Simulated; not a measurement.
# NiN2CS2, PBEsol with spin-orbit coupling: a self-consistent calculation at fixed positions

Program: an electronic-structure code (development build), plane waves with its own PAW datasets. The cell is a crystal's, with a point defect. It was generated, and needn't be a real material.

## Input

Lengths are in Å, energies in eV and positions fractional. Keys for the starting density, mixing and convergence are left out.

```yaml
crystal:
  lattice:
    - [-0.025222, 3.575831, -0.129319]
    - [5.252497, -1.82453, 0.116435]
    - [1.791304, 0.19709, -5.726672]
  atoms:
    - { symbol: Ni, position: [0.973273, 0.966642, 0.015552], spin: 2, spin_axis: [-0.00705, 0.99932, -0.03614] }
    - { symbol: "N", position: [0.891688, 0.736282, 0.841438] }
    - { symbol: "N", position: [0.112041, 0.251852, 0.148742] }
    - { symbol: C, position: [0.233553, 0.459393, 0.212303] }
    - { symbol: S, position: [0.609557, 0.218443, 0.744632] }
    - { symbol: S, position: [0.384303, 0.73526, 0.269555] }
kpoints:
  mp_grid: { grid: [5, 4, 3], shift: [0.0, 0.5, 0.0] }
magnetization:
  noncollinear: true
  spin_orbit: true
scf:
  occupations: { method: cold, width: 0.1497 }
hamiltonian:
  pseudopotentials: { kind: paw_fr }
  xc: pbesol
total_charge: -2
basis:
  ecutwfc: 420
```

## Result

- Free energy: -8564.0402 eV per cell, -1427.3400 eV per atom (its zero depends on the PAW datasets)
- Energy extrapolated to zero smearing: -8564.0377 eV per cell
- Valence electrons: 46
- k-points at the start of the run: 60
- Spin: spinor wavefunctions
- Total spin moment of the cell: about (-1.8, 0.9, -0.2) μB

Electrons near each atom are the smooth valence density's integral over a sphere (radii in Å: Ni 1.38, N 1.02, C 1.06, S 1.32). The spheres may overlap, only waves up to 11 Å⁻¹ are summed, and the values aren't ionic charges. The spin moments are the program's own, under a smooth weight round each atom that overlaps its neighbours', so an atom can show some of a neighbour's spin and they needn't add up to the total.

| Atom | Electrons | Spin moment (x, y, z), μB |
|---|---|---|
| Ni 1 | 18.40 | -0.33, 0.16, -0.04 |
| N 2 | 4.51 | -1.07, 0.52, -0.11 |
| N 3 | 5.25 | -0.03, 0.01, 0.00 |
| C 4 | 4.74 | -0.02, 0.01, 0.00 |
| S 5 | 5.26 | -0.14, 0.07, -0.02 |
| S 6 | 5.98 | -0.04, 0.02, 0.00 |

Long-wave Fourier components of the smooth valence density, as its integral over the cell times exp(-iG·r), in electrons:

| h k l | d, Å | Re | Im |
|---|---|---|---|
| 0 0 1 | 5.733 | 21.5 | -4.38 |
| 0 1 0 | 5.014 | 12.6 | 2.49 |
| 0 1 1 | 4.472 | 15.2 | 4.80 |
| 1 -1 0 | 3.400 | 14.7 | 2.14 |
| 0 1 -1 | 3.326 | 13.3 | 0.71 |
| 1 0 0 | 3.326 | 15.1 | -0.15 |
| 1 0 1 | 3.106 | 7.68 | 0.15 |
| 1 -1 -1 | 2.962 | 5.89 | 2.16 |
| 1 -1 1 | 2.887 | 25.4 | -2.52 |
| 0 1 2 | 2.874 | 8.12 | 0.85 |
| 0 0 2 | 2.866 | 4.17 | -3.37 |
| 1 0 -1 | 2.692 | 23.2 | 3.18 |
| 0 2 1 | 2.590 | 11.1 | 2.74 |
| 0 2 0 | 2.507 | 3.76 | 4.41 |

This state isn't known to be the ground state.
